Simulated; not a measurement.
# LaO, a composed functional: a self-consistent calculation at fixed positions

Program: an electronic-structure code (development build), plane waves with its own PAW datasets. The cell is a known structure type with other elements put in, then strained and with its atoms displaced. It was generated, and needn't be a real material.

## Input

Lengths are in Å, energies in eV and positions fractional. Keys for the starting density, mixing and convergence are left out.

```yaml
crystal:
  lattice:
    - [0.06216, 2.524921, 2.498002]
    - [2.56966, -0.022705, 2.582867]
    - [2.537567, 2.577692, 0.009388]
  atoms:
    - { symbol: La, position: [0.510833, 0.493286, 0.508441] }
    - { symbol: O, position: [0.965549, 0.042892, 0.005736] }
kpoints:
  mp_grid: { grid: [6, 6, 6], shift: [0.0, 0.0, 0.5] }
magnetization:
  spin_polarized: false
scf:
  occupations: { method: fermi_dirac }
  lower_state_search: "off"
hamiltonian:
  pseudopotentials: { kind: paw }
  xc: { exchange: r2scan, correlation: pbe }
basis:
  ecutwfc: 500
```

## Result

- Free energy: -6836.0597 eV per cell, -3418.0299 eV per atom (its zero depends on the PAW datasets)
- Energy extrapolated to zero smearing: -6836.0424 eV per cell
- Valence electrons: 17
- k-points at the start of the run: 108
- Spin: not polarised

Electrons near each atom are the smooth valence density's integral over a sphere (radii in Å: La 1.40, O 0.95). The spheres may overlap, only waves up to 11 Å⁻¹ are summed, and the values aren't ionic charges.

| Atom | Electrons |
|---|---|
| La 1 | 8.40 |
| O 2 | 5.73 |

Long-wave Fourier components of the smooth valence density, as its integral over the cell times exp(-iG·r), in electrons:

| h k l | d, Å | Re | Im |
|---|---|---|---|
| 0 1 0 | 2.986 | 0.37 | -1.37 |
| 1 1 1 | 2.952 | 0.57 | -0.09 |
| 0 0 1 | 2.936 | 0.60 | 0.05 |
| 1 0 0 | 2.856 | 0.62 | 1.19 |
| 1 0 1 | 2.562 | 6.90 | 0.38 |
| 1 1 0 | 2.534 | 6.87 | -0.29 |
| 0 1 1 | 2.521 | 6.64 | -1.24 |
| 0 1 -1 | 1.829 | 3.47 | -0.54 |
| 1 2 1 | 1.822 | 3.33 | -0.96 |
| 1 1 2 | 1.808 | 3.40 | -0.43 |
| 1 -1 0 | 1.786 | 3.01 | 1.12 |
| 2 1 1 | 1.775 | 3.22 | 0.22 |
| 1 0 -1 | 1.754 | 3.05 | 0.61 |
| 1 2 0 | 1.556 | 1.60 | -0.60 |

This state isn't known to be the ground state.
